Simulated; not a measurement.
# Fe6Ge6Mg, revPBE: a self-consistent calculation at fixed positions

Program: an electronic-structure code (development build), plane waves with its own PAW datasets. The cell is strained, with displaced atoms. It was generated, and needn't be a real material.

## Input

Lengths are in Å, energies in eV and positions fractional. Keys for the starting density, mixing and convergence are left out.

```yaml
crystal:
  lattice:
    - [2.439725, 4.241147, -0.027376]
    - [-2.454989, 4.249959, -0.045646]
    - [0.029008, -0.066938, 7.81171]
  atoms:
    - { symbol: Fe, position: [0.492549, 0.50133, 0.247103] }
    - { symbol: Fe, position: [0.495218, 0.973286, 0.247503] }
    - { symbol: Fe, position: [0.997802, 0.49901, 0.247325] }
    - { symbol: Fe, position: [0.007635, 0.487932, 0.739533] }
    - { symbol: Fe, position: [0.497539, 0.009613, 0.756077] }
    - { symbol: Fe, position: [0.513208, 0.488907, 0.752923] }
    - { symbol: Ge, position: [0.335919, 0.338433, 0.012063] }
    - { symbol: Ge, position: [0.666617, 0.67717, 0.001863] }
    - { symbol: Mg, position: [0.002243, 0.959654, 0.999954] }
    - { symbol: Ge, position: [0.018468, 0.998478, 0.344266] }
    - { symbol: Ge, position: [0.994471, 0.005206, 0.656088] }
    - { symbol: Ge, position: [0.33762, 0.326998, 0.499665] }
    - { symbol: Ge, position: [0.666906, 0.659395, 0.499593] }
kpoints:
  mp_grid: { grid: [4, 4, 3], shift: [0.0, 0.0, 0.0] }
magnetization:
  spin_polarized: false
scf:
  occupations: { method: cold, width: 0.0256 }
  lower_state_search: "off"
hamiltonian:
  pseudopotentials: { kind: paw }
  xc: revpbe
basis:
  ecutwfc: 420
```

## Result

- Free energy: -54622.5335 eV per cell, -4201.7333 eV per atom (its zero depends on the PAW datasets)
- Energy extrapolated to zero smearing: -54622.5338 eV per cell
- Valence electrons: 190
- k-points at the start of the run: 26
- Spin: not polarised

Electrons near each atom are the smooth valence density's integral over a sphere (radii in Å: Fe 1.40, Ge 1.40, Mg 1.40). The spheres may overlap, only waves up to 11 Å⁻¹ are summed, and the values aren't ionic charges.

| Atom | Electrons |
|---|---|
| Fe 1 | 16.50 |
| Fe 2 | 16.49 |
| Fe 3 | 16.47 |
| Fe 4 | 16.43 |
| Fe 5 | 16.40 |
| Fe 6 | 16.39 |
| Ge 7 | 13.54 |
| Ge 8 | 13.54 |
| Mg 9 | 9.16 |
| Ge 10 | 13.34 |
| Ge 11 | 13.33 |
| Ge 12 | 13.45 |
| Ge 13 | 13.46 |

Long-wave Fourier components of the smooth valence density, as the integral over the cell of the density times exp(-iG·r), in electrons:

| h k l | d, Å | Re | Im |
|---|---|---|---|
| 0 0 1 | 7.811 | -4.68 | -1.23 |
| 0 1 0 | 4.247 | -18.8 | 1.36 |
| 1 1 0 | 4.245 | -18.6 | -1.25 |
| 1 0 0 | 4.234 | -19.1 | -1.37 |
| 0 0 2 | 3.905 | -34.6 | -3.38 |
| 1 1 -1 | 3.757 | -1.85 | 3.05 |
| 0 1 -1 | 3.755 | -7.95 | 2.39 |
| 1 0 -1 | 3.726 | -2.98 | -0.21 |
| 1 0 1 | 3.719 | -8.97 | 0.96 |
| 0 1 1 | 3.708 | 1.29 | 3.92 |
| 1 1 1 | 3.703 | -7.18 | 3.73 |
| 1 1 -2 | 2.899 | 1.10 | 2.13 |
| 0 1 -2 | 2.896 | 4.87 | -0.85 |
| 1 0 -2 | 2.874 | 2.95 | 2.60 |

This state isn't known to be the ground state. Spin polarisation was switched off, and a magnetic state may lie much lower.
